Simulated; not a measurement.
# Nd4Ir4Si4, r2SCAN: a self-consistent calculation at fixed positions

Program: an electronic-structure code (development build), plane waves with its own PAW datasets. The cell is disordered. It was generated, and needn't be a real material.

## Input

Lengths are in Å, energies in eV and positions fractional. Keys for the starting density, mixing and convergence are left out.

```yaml
crystal:
  lattice:
    - [7.584516, -0.46179, -0.942431]
    - [-0.867319, 4.34422, -4.104833]
    - [-0.422107, 2.087566, 5.205312]
  atoms:
    - { symbol: Nd, position: [0.143878, 0.360206, 0.247246] }
    - { symbol: Nd, position: [0.691837, 0.065206, 0.415701] }
    - { symbol: Nd, position: [0.889301, 0.846401, 0.910023] }
    - { symbol: Nd, position: [0.333102, 0.977182, 0.86759] }
    - { symbol: Ir, position: [0.493354, 0.670946, 0.482609] }
    - { symbol: Ir, position: [0.062046, 0.020203, 0.466902] }
    - { symbol: Ir, position: [0.553612, 0.620916, 0.939192] }
    - { symbol: Ir, position: [0.867973, 0.627011, 0.366101] }
    - { symbol: Si, position: [0.367638, 0.146673, 0.491986] }
    - { symbol: Si, position: [0.616735, 0.332322, 0.122407] }
    - { symbol: Si, position: [0.255546, 0.597878, 0.980737] }
    - { symbol: Si, position: [0.831251, 0.397694, 0.914006] }
kpoints:
  mp_grid: { grid: [3, 3, 4], shift: [0.0, 0.0, 0.5] }
magnetization:
  spin_polarized: false
scf:
  occupations: { method: gaussian, width: 0.0624 }
  lower_state_search: standard
hamiltonian:
  pseudopotentials: { kind: paw }
  xc: r2scan
basis:
  ecutwfc: 500
```

## Result

- Free energy: -79721.9801 eV per cell, -6643.4983 eV per atom (its zero depends on the PAW datasets)
- Energy extrapolated to zero smearing: -79721.9345 eV per cell
- Valence electrons: 140
- k-points at the start of the run: 18
- Spin: not polarised

Electrons near each atom are the smooth valence density's integral over a sphere (radii in Å: Nd 1.40, Ir 1.40, Si 1.40). The spheres may overlap, only waves up to 11 Å⁻¹ are summed, and the values aren't ionic charges.

| Atom | Electrons |
|---|---|
| Nd 1 | 11.88 |
| Nd 2 | 11.82 |
| Nd 3 | 11.73 |
| Nd 4 | 11.88 |
| Ir 5 | 15.94 |
| Ir 6 | 16.23 |
| Ir 7 | 16.25 |
| Ir 8 | 16.32 |
| Si 9 | 3.56 |
| Si 10 | 4.05 |
| Si 11 | 3.48 |
| Si 12 | 3.78 |

Long-wave Fourier components of the smooth valence density, as the integral over the cell of the density times exp(-iG·r), in electrons:

| h k l | d, Å | Re | Im |
|---|---|---|---|
| 1 0 0 | 7.345 | -2.05 | 8.41 |
| 0 1 0 | 5.549 | 2.67 | 24.3 |
| 0 0 1 | 5.078 | -13.0 | -12.3 |
| 1 -1 0 | 4.904 | 27.3 | 3.34 |
| 1 0 -1 | 4.815 | -14.1 | 11.7 |
| 0 1 -1 | 4.765 | -0.77 | -9.17 |
| 1 1 -1 | 4.158 | -11.1 | -12.5 |
| 1 1 0 | 4.067 | -0.83 | -18.6 |
| 1 -1 1 | 3.854 | 4.41 | -3.59 |
| 1 0 1 | 3.740 | -4.59 | -15.8 |
| 2 0 0 | 3.673 | 15.3 | 0.36 |
| 2 0 -1 | 3.439 | 2.61 | 3.48 |
| 2 -1 0 | 3.376 | 10.7 | -17.5 |
| 1 -1 -1 | 3.272 | -6.10 | -5.76 |

This state isn't known to be the ground state. Spin polarisation was switched off, and a magnetic state may lie much lower.
